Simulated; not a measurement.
# Cu2Al2O4, PBE: a self-consistent calculation at fixed positions

Program: an electronic-structure code (development build), plane waves with its own PAW datasets. The cell is strained, with displaced atoms. It was generated, and needn't be a real material.

## Input

Lengths are in Å, energies in eV and positions fractional. Keys for the starting density, mixing and convergence are left out.

```yaml
crystal:
  lattice:
    - [2.877613, -0.006978, 0.020657]
    - [-1.44485, 2.507078, 0.024789]
    - [0.082603, 0.162153, 11.441828]
  atoms:
    - { symbol: Cu, position: [0.324673, 0.667925, 0.255236] }
    - { symbol: Cu, position: [0.672015, 0.340027, 0.755228] }
    - { symbol: Al, position: [0.002248, 0.987334, 0.996914] }
    - { symbol: Al, position: [0.010379, 0.012946, 0.487304] }
    - { symbol: O, position: [0.334636, 0.707342, 0.075204] }
    - { symbol: O, position: [0.696867, 0.369469, 0.586217] }
    - { symbol: O, position: [0.312001, 0.669622, 0.402882] }
    - { symbol: O, position: [0.689664, 0.29976, 0.918964] }
kpoints:
  mp_grid: { grid: [7, 7, 2], shift: [0.5, 0.5, 0.0] }
magnetization:
  spin_polarized: false
scf:
  occupations: { method: fermi_dirac }
  lower_state_search: "off"
hamiltonian:
  pseudopotentials: { kind: paw }
  xc: pbe
basis:
  ecutwfc: 420
```

## Result

- Free energy: -16600.3921 eV per cell, -2075.0490 eV per atom (its zero depends on the PAW datasets)
- Energy extrapolated to zero smearing: -16600.3921 eV per cell
- Valence electrons: 68
- k-points at the start of the run: 50
- Spin: not polarised

Electrons near each atom are the smooth valence density's integral over a sphere (radii in Å: Cu 1.40, Al 1.40, O 0.95). The spheres may overlap, only waves up to 11 Å⁻¹ are summed, and the values aren't ionic charges.

| Atom | Electrons |
|---|---|
| Cu 1 | 19.13 |
| Cu 2 | 18.73 |
| Al 3 | 4.23 |
| Al 4 | 3.40 |
| O 5 | 5.86 |
| O 6 | 5.76 |
| O 7 | 5.95 |
| O 8 | 5.89 |

Long-wave Fourier components of the smooth valence density, as the integral over the cell of the density times exp(-iG·r), in electrons:

| h k l | d, Å | Re | Im |
|---|---|---|---|
| 0 0 1 | 11.438 | 0.55 | -0.28 |
| 0 0 2 | 5.719 | -20.4 | 3.10 |
| 0 0 3 | 3.812 | 2.61 | 0.09 |
| 0 0 4 | 2.859 | 20.0 | -4.73 |
| 0 1 0 | 2.503 | -20.2 | 0.98 |
| 1 -1 0 | 2.500 | -23.6 | -0.59 |
| 1 0 0 | 2.489 | -18.1 | 0.19 |
| 0 1 1 | 2.459 | 31.2 | -1.95 |
| 1 0 1 | 2.446 | -31.0 | 0.91 |
| 1 -1 -1 | 2.443 | -29.6 | -1.01 |
| 1 -1 1 | 2.442 | 26.6 | 1.02 |
| 0 1 -1 | 2.431 | -27.2 | -0.03 |
| 1 0 -1 | 2.419 | 29.3 | 0.63 |
| 0 1 2 | 2.317 | 10.6 | -0.72 |

This state isn't known to be the ground state.
